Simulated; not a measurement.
# NbRu3, a composed functional: a self-consistent calculation at fixed positions

Program: an electronic-structure code (development build), plane waves with its own PAW datasets. The cell matches entry 2310239 of the Crystallography Open Database, at 0.999 times its volume per atom.

## Input

Lengths are in Å, energies in eV and positions fractional. Keys for the starting density, mixing and convergence are left out.

```yaml
crystal:
  lattice:
    - [3.878729, 0.0, 0.0]
    - [0.0, 3.878729, 0.0]
    - [0.0, 0.0, 3.878729]
  atoms:
    - { symbol: Nb, position: [0.0, 0.0, 0.0] }
    - { symbol: Ru, position: [0.0, 0.5, 0.5] }
    - { symbol: Ru, position: [0.5, 0.0, 0.5] }
    - { symbol: Ru, position: [0.5, 0.5, 0.0] }
kpoints:
  mp_grid: { grid: [3, 3, 3], shift: [0, 0, 0] }
magnetization:
  spin_polarized: false
scf:
  occupations: { method: cold, width: 0.0209 }
hamiltonian:
  pseudopotentials: { kind: paw }
  xc: { preset: r2scan0, exx: 0.28 }
basis:
  ecutwfc: 500
```

## Result

The hybrid ran on the mesh above. Its free energy and density were then corrected to a 5×5×5 mesh, by adding the change that an r2SCAN run showed between the two meshes.

- Free energy: -22229.4355 eV per cell, -5557.3589 eV per atom (its zero depends on the PAW datasets)
- Valence electrons: 61
- k-points at the start of the run: 4
- Spin: not polarised

Electrons near each atom are the smooth valence density's integral over a sphere (radii in Å: Nb 1.40, Ru 1.40). The spheres may overlap, only waves up to 11 Å⁻¹ are summed, and the values aren't ionic charges.

| Atom | Electrons |
|---|---|
| Nb 1 | 11.44 |
| Ru 2 | 15.40 |
| Ru 3 | 15.40 |
| Ru 4 | 15.40 |

Long-wave Fourier components of the smooth valence density, as its integral over the cell times exp(-iG·r), in electrons:

| h k l | d, Å | Re | Im |
|---|---|---|---|
| 0 0 1 | 3.879 | -3.17 | 0.00 |
| 0 1 0 | 3.879 | -3.17 | 0.00 |
| 1 0 0 | 3.879 | -3.17 | 0.00 |
| 0 1 1 | 2.743 | -2.83 | 0.00 |
| 0 1 -1 | 2.743 | -2.83 | 0.00 |
| 1 0 1 | 2.743 | -2.83 | 0.00 |
| 1 0 -1 | 2.743 | -2.83 | 0.00 |
| 1 1 0 | 2.743 | -2.83 | 0.00 |
| 1 -1 0 | 2.743 | -2.83 | 0.00 |
| 1 1 1 | 2.239 | 24.9 | 0.00 |
| 1 1 -1 | 2.239 | 24.9 | 0.00 |
| 1 -1 1 | 2.239 | 24.9 | 0.00 |
| 1 -1 -1 | 2.239 | 24.9 | 0.00 |
| 0 0 2 | 1.939 | 19.6 | 0.00 |

This state isn't known to be the ground state.
